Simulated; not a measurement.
# CBOH3, PBE: a self-consistent calculation at fixed positions

Program: an electronic-structure code (development build), plane waves with its own PAW datasets. The system is an isolated atom, molecule or cluster in a periodic box.

## Input

Lengths are in Å, energies in eV and positions fractional. Keys for the starting density, mixing and convergence are left out.

```yaml
crystal:
  lattice:
    - [9.513758, 0.0, 0.0]
    - [0.0, 11.72812, 0.0]
    - [0.0, 0.0, 9.988435]
  atoms:
    - { symbol: C, position: [0.488889011, 0.391437042, 0.506586488] }
    - { symbol: B, position: [0.531098645, 0.495700185, 0.45357412] }
    - { symbol: O, position: [0.584202604, 0.604344694, 0.396037596] }
    - { symbol: H, position: [0.519631141, 0.366801521, 0.603962404] }
    - { symbol: H, position: [0.415797396, 0.337291566, 0.449404001] }
    - { symbol: H, position: [0.550353532, 0.662708434, 0.458383005] }
kpoints:
  mp_grid: { grid: [1, 1, 1], shift: [0.0, 0.0, 0.0] }
magnetization:
  spin_polarized: false
scf:
  occupations: { method: gaussian, width: 0.0109 }
  lower_state_search: "off"
hamiltonian:
  pseudopotentials: { kind: paw }
  xc: pbe
basis:
  ecutwfc: 420
```

## Result

- Free energy: -1020.4875 eV per cell, -170.0812 eV per atom (its zero depends on the PAW datasets)
- Energy extrapolated to zero smearing: -1020.4875 eV per cell
- Valence electrons: 16
- k-points at the start of the run: 1
- Spin: not polarised

Electrons near each atom are the smooth valence density's integral over a sphere (radii in Å: C 1.06, B 1.15, O 0.95, H 0.66). The spheres may overlap, only waves up to 11 Å⁻¹ are summed, and the values aren't ionic charges.

| Atom | Electrons |
|---|---|
| C 1 | 4.46 |
| B 2 | 3.52 |
| O 3 | 5.84 |
| H 4 | 0.89 |
| H 5 | 0.83 |
| H 6 | 1.01 |

Long-wave Fourier components of the smooth valence density, as its integral over the cell times exp(-iG·r), in electrons:

| h k l | d, Å | Re | Im |
|---|---|---|---|
| 0 1 0 | 11.728 | -12.2 | 0.23 |
| 0 0 1 | 9.988 | -13.6 | -4.21 |
| 1 0 0 | 9.514 | -14.1 | 3.16 |
| 0 1 1 | 7.604 | 13.0 | 3.65 |
| 0 1 -1 | 7.604 | 7.79 | -2.95 |
| 1 1 0 | 7.388 | 8.32 | -2.42 |
| 1 -1 0 | 7.388 | 13.2 | -2.68 |
| 1 0 1 | 6.889 | 14.0 | 1.07 |
| 1 0 -1 | 6.889 | 10.2 | -5.88 |
| 1 1 1 | 5.940 | -11.0 | -0.12 |
| 1 1 -1 | 5.940 | -3.51 | 2.87 |
| 1 -1 1 | 5.940 | -10.4 | -1.45 |
| 1 -1 -1 | 5.940 | -11.9 | 6.52 |
| 0 2 0 | 5.864 | 3.71 | -0.82 |

This state isn't known to be the ground state.
